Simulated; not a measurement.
# NiRu3N, BLYP: a self-consistent calculation at fixed positions

Program: an electronic-structure code (development build), plane waves with its own PAW datasets. The cell is a known structure type with other elements put in, then strained and with its atoms displaced. It was generated, and needn't be a real material.

## Input

Lengths are in Å, energies in eV and positions fractional. Keys for the starting density, mixing and convergence are left out.

```yaml
crystal:
  lattice:
    - [3.777417, -0.002793, 0.053241]
    - [-0.002793, 3.672343, 0.065359]
    - [0.053241, 0.065359, 3.663677]
  atoms:
    - { symbol: Ni, position: [0.998837, 0.991496, 0.022488] }
    - { symbol: Ru, position: [0.989138, 0.515847, 0.483668] }
    - { symbol: Ru, position: [0.505097, 0.006731, 0.506502] }
    - { symbol: Ru, position: [0.50128, 0.485274, 0.007237] }
    - { symbol: "N", position: [0.502109, 0.490969, 0.518305] }
kpoints:
  mp_grid: { grid: [5, 5, 5], shift: [0.0, 0.5, 0.0] }
magnetization:
  spin_polarized: false
scf:
  occupations: { method: fermi_dirac }
  lower_state_search: "off"
hamiltonian:
  pseudopotentials: { kind: paw }
  xc: blyp
basis:
  ecutwfc: 420
```

## Result

- Free energy: -23905.4227 eV per cell, -4781.0845 eV per atom (its zero depends on the PAW datasets)
- Energy extrapolated to zero smearing: -23905.3247 eV per cell
- Valence electrons: 71
- k-points at the start of the run: 63
- Spin: not polarised

Electrons near each atom are the smooth valence density's integral over a sphere (radii in Å: Ni 1.38, Ru 1.40, N 1.02). The spheres may overlap, only waves up to 11 Å⁻¹ are summed, and the values aren't ionic charges.

| Atom | Electrons |
|---|---|
| Ni 1 | 18.17 |
| Ru 2 | 16.24 |
| Ru 3 | 16.48 |
| Ru 4 | 16.48 |
| N 5 | 6.08 |

Long-wave Fourier components of the smooth valence density, as its integral over the cell times exp(-iG·r), in electrons:

| h k l | d, Å | Re | Im |
|---|---|---|---|
| 1 0 0 | 3.776 | -0.28 | 1.42 |
| 0 1 0 | 3.671 | -0.06 | 0.17 |
| 0 0 1 | 3.661 | -0.20 | -2.87 |
| 1 0 1 | 2.667 | 7.15 | -3.76 |
| 0 1 1 | 2.639 | 7.15 | -0.96 |
| 1 -1 0 | 2.635 | 7.22 | -3.19 |
| 1 1 0 | 2.629 | 7.14 | 2.53 |
| 1 0 -1 | 2.592 | 7.00 | 2.22 |
| 0 1 -1 | 2.547 | 6.77 | 0.17 |
| 1 1 1 | 2.183 | 28.7 | -0.76 |
| 1 -1 -1 | 2.144 | 28.0 | 1.35 |
| 1 -1 1 | 2.133 | 27.5 | -1.01 |
| 1 1 -1 | 2.091 | 26.9 | 1.58 |
| 2 0 0 | 1.888 | 27.6 | 0.41 |

This state isn't known to be the ground state.
